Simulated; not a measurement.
# SrScSe2, PBEsol: a self-consistent calculation at fixed positions

Program: an electronic-structure code (development build), plane waves with its own PAW datasets. The cell is a known structure type with other elements put in, at an estimated volume. It was generated, and needn't be a real material.

## Input

Lengths are in Å, energies in eV and positions fractional. Keys for the starting density, mixing and convergence are left out.

```yaml
crystal:
  lattice:
    - [2.042193, 3.537182, 0.0]
    - [-2.042193, 3.537182, 0.0]
    - [0.0, -2.358118, 7.193787]
  atoms:
    - { symbol: Sr, position: [0.0, 0.0, 0.0] }
    - { symbol: Sc, position: [0.5, 0.5, 0.5] }
    - { symbol: Se, position: [0.23958, 0.23958, 0.71874] }
    - { symbol: Se, position: [0.76042, 0.76042, 0.28126] }
kpoints:
  mp_grid: { grid: [5, 5, 3], shift: [0.0, 0.0, 0.5] }
magnetization:
  spin_polarized: false
scf:
  occupations: { method: fermi_dirac }
  lower_state_search: "off"
hamiltonian:
  pseudopotentials: { kind: paw }
  xc: pbesol
basis:
  ecutwfc: 420
```

## Result

- Free energy: -16459.1693 eV per cell, -4114.7923 eV per atom (its zero depends on the PAW datasets)
- Energy extrapolated to zero smearing: -16459.1328 eV per cell
- Valence electrons: 53
- k-points at the start of the run: 24
- Spin: not polarised

Electrons near each atom are the smooth valence density's integral over a sphere (radii in Å: Sr 1.40, Sc 1.40, Se 1.40). The spheres may overlap, only waves up to 11 Å⁻¹ are summed, and the values aren't ionic charges.

| Atom | Electrons |
|---|---|
| Sr 1 | 8.08 |
| Sc 2 | 9.38 |
| Se 3 | 15.08 |
| Se 4 | 15.08 |

Long-wave Fourier components of the smooth valence density, as its integral over the cell times exp(-iG·r), in electrons:

| h k l | d, Å | Re | Im |
|---|---|---|---|
| 0 0 1 | 7.194 | -7.12 | 0.00 |
| 0 0 2 | 3.597 | -9.74 | 0.00 |
| 1 1 -1 | 3.491 | -0.06 | 0.00 |
| 0 1 0 | 3.491 | -0.06 | 0.00 |
| 1 0 0 | 3.491 | -0.06 | 0.00 |
| 1 1 0 | 3.361 | -11.1 | 0.00 |
| 0 1 -1 | 3.361 | -11.1 | 0.00 |
| 1 0 -1 | 3.361 | -11.1 | 0.00 |
| 1 1 -2 | 2.958 | 31.6 | 0.00 |
| 0 1 1 | 2.958 | 31.6 | 0.00 |
| 1 0 1 | 2.958 | 31.6 | 0.00 |
| 1 1 1 | 2.736 | 4.86 | 0.00 |
| 0 1 -2 | 2.736 | 4.86 | 0.00 |
| 1 0 -2 | 2.736 | 4.86 | 0.00 |

This state isn't known to be the ground state.
